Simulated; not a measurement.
# Rh2Te4, revPBE: a self-consistent calculation at fixed positions

Program: an electronic-structure code (development build), plane waves with its own PAW datasets. The cell matches entry 9009118 of the Crystallography Open Database, at 1.024 times its volume per atom.

## Input

Lengths are in Å, energies in eV and positions fractional. Keys for the starting density, mixing and convergence are left out.

```yaml
crystal:
  lattice:
    - [1.97524092, 3.42121805, 0.0]
    - [-1.97524092, 3.42121805, 5.45206805]
    - [3.95048184, 0.0, 5.45206805]
  atoms:
    - { symbol: Rh, position: [0.0, 0.0, 0.0] }
    - { symbol: Rh, position: [0.5, 0.5, 0.5] }
    - { symbol: Te, position: [0.375, 0.29167, 0.95833] }
    - { symbol: Te, position: [0.875, 0.79167, 0.45833] }
    - { symbol: Te, position: [0.125, 0.20833, 0.54167] }
    - { symbol: Te, position: [0.625, 0.70833, 0.04167] }
kpoints:
  mp_grid: { grid: [5, 3, 3], shift: [0.5, 0.5, 0.5] }
magnetization:
  spin_polarized: false
scf:
  occupations: { method: fermi_dirac }
hamiltonian:
  pseudopotentials: { kind: paw }
  xc: revpbe
basis:
  ecutwfc: 420
```

## Result

- Free energy: -40763.7354 eV per cell, -6793.9559 eV per atom (its zero depends on the PAW datasets)
- Energy extrapolated to zero smearing: -40763.6846 eV per cell
- Valence electrons: 98
- k-points at the start of the run: 23
- Spin: not polarised

Electrons near each atom are the smooth valence density's integral over a sphere (radii in Å: Rh 1.40, Te 1.40). The spheres may overlap, only waves up to 11 Å⁻¹ are summed, and the values aren't ionic charges.

| Atom | Electrons |
|---|---|
| Rh 1 | 16.43 |
| Rh 2 | 16.43 |
| Te 3 | 14.10 |
| Te 4 | 14.10 |
| Te 5 | 14.10 |
| Te 6 | 14.10 |

Long-wave Fourier components of the smooth valence density, as its integral over the cell times exp(-iG·r), in electrons:

| h k l | d, Å | Re | Im |
|---|---|---|---|
| 0 1 1 | 5.452 | 29.2 | 0.00 |
| 1 0 1 | 3.421 | 2.97 | 0.00 |
| 1 1 0 | 3.421 | 2.97 | 0.00 |
| 0 1 -1 | 3.421 | 2.96 | 0.00 |
| 1 -1 0 | 2.898 | 52.1 | 0.00 |
| 1 0 -1 | 2.898 | -10.6 | 0.00 |
| 1 1 2 | 2.898 | -10.6 | 0.00 |
| 1 2 1 | 2.898 | 52.1 | 0.00 |
| 0 0 2 | 2.898 | 52.2 | 0.00 |
| 0 2 0 | 2.898 | -10.6 | 0.00 |
| 0 2 2 | 2.726 | -14.6 | 0.00 |
| 1 -2 -1 | 2.132 | 27.5 | 0.00 |
| 1 -1 -2 | 2.132 | 27.7 | 0.00 |
| 1 3 2 | 2.132 | 27.5 | 0.00 |

This state isn't known to be the ground state.
